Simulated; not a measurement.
# Sc2Fe2O6, r2SCAN: a self-consistent calculation at fixed positions

Program: an electronic-structure code (development build), plane waves with its own PAW datasets. The cell matches entry 4122825 of the Crystallography Open Database, at 1.022 times its volume per atom.

## Input

Lengths are in Å, energies in eV and positions fractional. Keys for the starting density, mixing and convergence are left out.

```yaml
crystal:
  lattice:
    - [2.617603, 4.533821, 0.0]
    - [-2.617603, 4.533821, 0.0]
    - [0.0, -3.022544, 4.679762]
  atoms:
    - { symbol: Sc, position: [0.2105, 0.2105, 0.6315] }
    - { symbol: Sc, position: [0.7105, 0.7105, 0.1315] }
    - { symbol: Fe, position: [0.0, 0.0, 0.0] }
    - { symbol: Fe, position: [0.5, 0.5, 0.5] }
    - { symbol: O, position: [0.1205, 0.3997, 0.3135] }
    - { symbol: O, position: [0.7933, 0.1205, 0.3135] }
    - { symbol: O, position: [0.3997, 0.7933, 0.3135] }
    - { symbol: O, position: [0.2933, 0.8997, 0.8135] }
    - { symbol: O, position: [0.8997, 0.6205, 0.8135] }
    - { symbol: O, position: [0.6205, 0.2933, 0.8135] }
kpoints:
  mp_grid: { grid: [4, 4, 4], shift: [0.0, 0.0, 0.5] }
magnetization:
  spin_polarized: false
scf:
  occupations: { method: fermi_dirac }
  lower_state_search: "off"
hamiltonian:
  pseudopotentials: { kind: paw }
  xc: r2scan
basis:
  ecutwfc: 500
```

## Result

- Free energy: -16672.2400 eV per cell, -1667.2240 eV per atom (its zero depends on the PAW datasets)
- Energy extrapolated to zero smearing: -16672.0451 eV per cell
- Valence electrons: 90
- k-points at the start of the run: 10
- Spin: not polarised

Electrons near each atom are the smooth valence density's integral over a sphere (radii in Å: Sc 1.40, Fe 1.40, O 0.95). The spheres may overlap, only waves up to 11 Å⁻¹ are summed, and the values aren't ionic charges.

| Atom | Electrons |
|---|---|
| Sc 1 | 9.95 |
| Sc 2 | 9.95 |
| Fe 3 | 15.86 |
| Fe 4 | 15.86 |
| O 5 | 5.71 |
| O 6 | 5.71 |
| O 7 | 5.71 |
| O 8 | 5.71 |
| O 9 | 5.71 |
| O 10 | 5.71 |

Long-wave Fourier components of the smooth valence density, as its integral over the cell times exp(-iG·r), in electrons:

| h k l | d, Å | Re | Im |
|---|---|---|---|
| 1 0 -1 | 3.808 | 14.4 | 10.0 |
| 1 1 0 | 3.808 | 14.4 | -10.0 |
| 0 1 -1 | 3.808 | 14.4 | 10.0 |
| 1 0 1 | 2.775 | 24.8 | 9.43 |
| 0 1 1 | 2.775 | 24.8 | 9.43 |
| 1 1 -2 | 2.775 | 24.8 | -9.43 |
| 1 -1 0 | 2.618 | 20.2 | 0.00 |
| 2 1 -1 | 2.618 | 20.2 | 0.00 |
| 1 2 -1 | 2.618 | 20.2 | 0.00 |
| 0 0 2 | 2.340 | 3.10 | 5.89 |
| 1 -1 1 | 2.284 | 16.4 | -6.92 |
| 1 -1 -1 | 2.284 | -16.4 | -6.92 |
| 2 1 0 | 2.284 | -16.4 | 6.92 |
| 2 1 -2 | 2.284 | 16.4 | 6.92 |

This state isn't known to be the ground state.
